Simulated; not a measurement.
# Pt6Gd2, PBE +U: a self-consistent calculation at fixed positions

Program: an electronic-structure code (development build), plane waves with its own PAW datasets. The cell matches entry 1523412 of the Crystallography Open Database, at 0.963 times its volume per atom.

## Input

Lengths are in Å, energies in eV and positions fractional. Keys for the starting density, mixing and convergence are left out.

```yaml
crystal:
  lattice:
    - [4.04013433, 4.04013433, 0.0]
    - [4.04013433, -4.04013433, 0.0]
    - [0.0, 0.0, 4.04013433]
  atoms:
    - { symbol: Pt, position: [0.25, 0.75, 0.5], spin: 0.0 }
    - { symbol: Pt, position: [0.75, 0.25, 0.5], spin: 0.0 }
    - { symbol: Pt, position: [0.25, 0.25, 0.5], spin: 0.0 }
    - { symbol: Pt, position: [0.75, 0.75, 0.5], spin: 0.0 }
    - { symbol: Pt, position: [0.0, 0.5, 0.0], spin: 0.0 }
    - { symbol: Pt, position: [0.5, 0.0, 0.0], spin: 0.0 }
    - { symbol: Gd, position: [0.0, 0.0, 0.0], spin: 7.0 }
    - { symbol: Gd, position: [0.5, 0.5, 0.0], spin: 7.0 }
kpoints:
  mp_grid: { grid: [3, 3, 5], shift: [0.5, 0.5, 0.5] }
magnetization:
  spin_polarized: true
scf:
  occupations: { method: fermi_dirac }
hamiltonian:
  pseudopotentials: { kind: paw }
  xc: pbe
  hubbard:
    projectors: all-electron-ortho-atomic
    sites: [{ species: Gd, l: f, u_eff: 2.87 }]
basis:
  ecutwfc: 420
```

## Result

- Free energy: -93809.2476 eV per cell, -11726.1560 eV per atom (its zero depends on the PAW datasets)
- Energy extrapolated to zero smearing: -93809.1424 eV per cell
- Valence electrons: 144
- k-points at the start of the run: 9
- Spin: collinear
- Total spin moment of the cell: about 14.1 μB

Electrons near each atom are the smooth valence density's integral over a sphere (radii in Å: Pt 1.40, Gd 1.40). The spheres may overlap, only waves up to 11 Å⁻¹ are summed, and the values aren't ionic charges. The spin moments are the program's own, from other spheres that don't overlap.

| Atom | Electrons | Spin moment, μB |
|---|---|---|
| Pt 1 | 17.11 | -0.01 |
| Pt 2 | 17.11 | -0.01 |
| Pt 3 | 17.11 | -0.01 |
| Pt 4 | 17.11 | -0.01 |
| Pt 5 | 17.11 | -0.01 |
| Pt 6 | 17.11 | -0.01 |
| Gd 7 | 16.12 | 6.97 |
| Gd 8 | 16.12 | 6.97 |

Long-wave Fourier components of the smooth valence density, as its integral over the cell times exp(-iG·r), in electrons:

| h k l | d, Å | Re | Im |
|---|---|---|---|
| 0 0 1 | 4.040 | -1.09 | 0.00 |
| 1 1 0 | 4.040 | -1.07 | 0.00 |
| 1 -1 0 | 4.040 | -1.07 | 0.00 |
| 0 2 0 | 2.857 | -0.77 | 0.00 |
| 1 1 1 | 2.857 | -0.77 | 0.00 |
| 1 1 -1 | 2.857 | -0.77 | 0.00 |
| 1 -1 1 | 2.857 | -0.77 | 0.00 |
| 1 -1 -1 | 2.857 | -0.77 | 0.00 |
| 2 0 0 | 2.857 | -0.77 | 0.00 |
| 0 2 1 | 2.333 | 64.6 | 0.00 |
| 0 2 -1 | 2.333 | 64.6 | 0.00 |
| 2 0 1 | 2.333 | 64.6 | 0.00 |
| 2 0 -1 | 2.333 | 64.6 | 0.00 |
| 0 0 2 | 2.020 | 52.0 | 0.00 |

This state isn't known to be the ground state.
